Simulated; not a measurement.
# S4Cs2Fe2, PBE +U: a self-consistent calculation at fixed positions

Program: an electronic-structure code (development build), plane waves with its own PAW datasets. The cell is strained, with displaced atoms. It was generated, and needn't be a real material.

## Input

Lengths are in Å, energies in eV and positions fractional. Keys for the starting density, mixing and convergence are left out.

```yaml
crystal:
  lattice:
    - [0.029329, 0.04443, 5.161392]
    - [6.86939, -0.005745, 0.038582]
    - [3.415228, 5.822748, -2.512548]
  atoms:
    - { symbol: S, position: [0.013205, 0.26319, 0.989902] }
    - { symbol: S, position: [0.990364, 0.7572, 0.007852] }
    - { symbol: Cs, position: [0.331025, 0.670377, 0.663537] }
    - { symbol: Cs, position: [0.680181, 0.323855, 0.341459] }
    - { symbol: Fe, position: [0.241127, 0.001487, 0.996504], spin: 4, spin_axis: [0.49979, 0.85154, 0.15837] }
    - { symbol: Fe, position: [0.774809, 0.994444, 0.010205], spin: 4, spin_axis: [-0.37387, -0.63785, 0.67332] }
    - { symbol: S, position: [0.626118, 0.846452, 0.290701] }
    - { symbol: S, position: [0.359913, 0.133029, 0.702828] }
kpoints:
  mp_grid: { grid: [4, 3, 3], shift: [0.5, 0.0, 0.5] }
magnetization:
  noncollinear: true
  spin_orbit: false
scf:
  occupations: { method: fermi_dirac, width: 0.0386 }
hamiltonian:
  pseudopotentials: { kind: paw }
  xc: pbe
  hubbard:
    sites: [{ species: Fe, l: d, u_eff: 2.74 }]
    projectors: all-electron-ortho-atomic
basis:
  ecutwfc: 420
```

## Result

- Free energy: -23913.3646 eV per cell, -2989.1706 eV per atom (its zero depends on the PAW datasets)
- Energy extrapolated to zero smearing: -23913.3646 eV per cell
- Valence electrons: 74
- k-points at the start of the run: 36
- Spin: spinor wavefunctions
- Total spin moment of the cell: about (0.0, 0.0, 0.0) μB

Electrons near each atom are the smooth valence density's integral over a sphere (radii in Å: S 1.32, Cs 1.40, Fe 1.40). The spheres may overlap, only waves up to 11 Å⁻¹ are summed, and the values aren't ionic charges. The spin moments are the program's own, under a smooth weight round each atom that overlaps its neighbours', so an atom can show some of a neighbour's spin and they needn't add up to the total.

| Atom | Electrons | Spin moment (x, y, z), μB |
|---|---|---|
| S 1 | 5.50 | 0.02, 0.03, -0.01 |
| S 2 | 5.71 | -0.05, -0.08, 0.03 |
| Cs 3 | 6.71 | 0.00, 0.00, 0.00 |
| Cs 4 | 6.71 | 0.00, 0.00, 0.00 |
| Fe 5 | 16.41 | 1.39, 2.37, -0.82 |
| Fe 6 | 16.36 | -1.39, -2.38, 0.82 |
| S 7 | 5.54 | 0.01, 0.03, -0.01 |
| S 8 | 5.47 | 0.01, 0.02, -0.01 |

Eigenvalues of the Hubbard occupation matrices (spin and orbital together):

- Fe 5 3d: 0.20 0.28 0.39 0.42 0.47 0.93 0.95 0.96 0.97 0.99
- Fe 6 3d: 0.20 0.26 0.38 0.42 0.48 0.92 0.96 0.97 0.97 0.99

Long-wave Fourier components of the smooth valence density, as its integral over the cell times exp(-iG·r), in electrons:

| h k l | d, Å | Re | Im |
|---|---|---|---|
| 0 1 0 | 5.928 | 28.7 | 0.62 |
| 0 1 1 | 5.918 | 28.4 | 0.20 |
| 0 0 1 | 5.847 | 28.9 | -0.47 |
| 1 0 0 | 4.751 | 0.68 | -0.34 |
| 1 0 -1 | 4.692 | 0.09 | -0.20 |
| 1 1 0 | 4.149 | 3.29 | -1.08 |
| 1 -1 -1 | 4.104 | 4.84 | -0.07 |
| 0 2 1 | 3.434 | 31.7 | 2.06 |
| 1 1 1 | 3.404 | 0.19 | 0.14 |
| 0 1 -1 | 3.393 | 25.2 | 0.86 |
| 0 1 2 | 3.388 | 26.2 | -1.46 |
| 1 -1 0 | 3.382 | 0.23 | 0.03 |
| 1 1 -1 | 3.364 | -1.65 | 0.24 |
| 1 -1 -2 | 3.336 | 0.94 | -0.05 |

This state isn't known to be the ground state.
